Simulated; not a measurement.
# CaP2Sb2, a composed functional: a self-consistent calculation at fixed positions

Program: an electronic-structure code (development build), plane waves with its own PAW datasets. The cell is a known structure type with other elements put in, then strained and with its atoms displaced. It was generated, and needn't be a real material.

## Input

Lengths are in Å, energies in eV and positions fractional. Keys for the starting density, mixing and convergence are left out.

```yaml
crystal:
  lattice:
    - [4.619542, 0.004523, -0.002142]
    - [-2.305854, 3.997035, -0.002317]
    - [-0.003681, -0.006724, 7.951356]
  atoms:
    - { symbol: Ca, position: [0.022896, 0.047683, 0.9882] }
    - { symbol: P, position: [0.33153, 0.695197, 0.630423] }
    - { symbol: P, position: [0.7193, 0.328396, 0.358874] }
    - { symbol: Sb, position: [0.328751, 0.659874, 0.279449] }
    - { symbol: Sb, position: [0.691172, 0.370707, 0.729464] }
kpoints:
  mp_grid: { grid: [5, 5, 3], shift: [0.0, 0.0, 0.0] }
magnetization:
  spin_polarized: false
scf:
  occupations: { method: fermi_dirac }
  lower_state_search: "off"
hamiltonian:
  pseudopotentials: { kind: paw }
  xc: { exchange: r2scan, correlation: pbe }
basis:
  ecutwfc: 500
```

## Result

- Free energy: -16336.2481 eV per cell, -3267.2496 eV per atom (its zero depends on the PAW datasets)
- Energy extrapolated to zero smearing: -16336.1847 eV per cell
- Valence electrons: 50
- k-points at the start of the run: 38
- Spin: not polarised

Electrons near each atom are the smooth valence density's integral over a sphere (radii in Å: Ca 1.40, P 1.39, Sb 1.40). The spheres may overlap, only waves up to 11 Å⁻¹ are summed, and the values aren't ionic charges.

| Atom | Electrons |
|---|---|
| Ca 1 | 8.26 |
| P 2 | 4.24 |
| P 3 | 4.31 |
| Sb 4 | 13.03 |
| Sb 5 | 13.00 |

Long-wave Fourier components of the smooth valence density, as its integral over the cell times exp(-iG·r), in electrons:

| h k l | d, Å | Re | Im |
|---|---|---|---|
| 0 0 1 | 7.951 | -1.18 | 0.57 |
| 1 0 0 | 4.004 | -4.29 | -0.05 |
| 0 1 0 | 3.999 | -9.13 | -0.59 |
| 1 -1 0 | 3.997 | -7.29 | 1.04 |
| 0 0 2 | 3.976 | -14.6 | 2.13 |
| 1 0 -1 | 3.578 | 23.2 | -1.60 |
| 0 1 -1 | 3.575 | -3.38 | -1.87 |
| 1 0 1 | 3.574 | -6.03 | 0.51 |
| 1 -1 1 | 3.571 | 24.8 | 1.58 |
| 1 -1 -1 | 3.571 | -5.27 | -1.04 |
| 0 1 1 | 3.570 | 21.4 | -3.45 |
| 1 0 -2 | 2.823 | 10.0 | -2.23 |
| 0 1 -2 | 2.822 | 16.1 | -2.49 |
| 1 -1 2 | 2.819 | 10.2 | 1.45 |

This state isn't known to be the ground state.
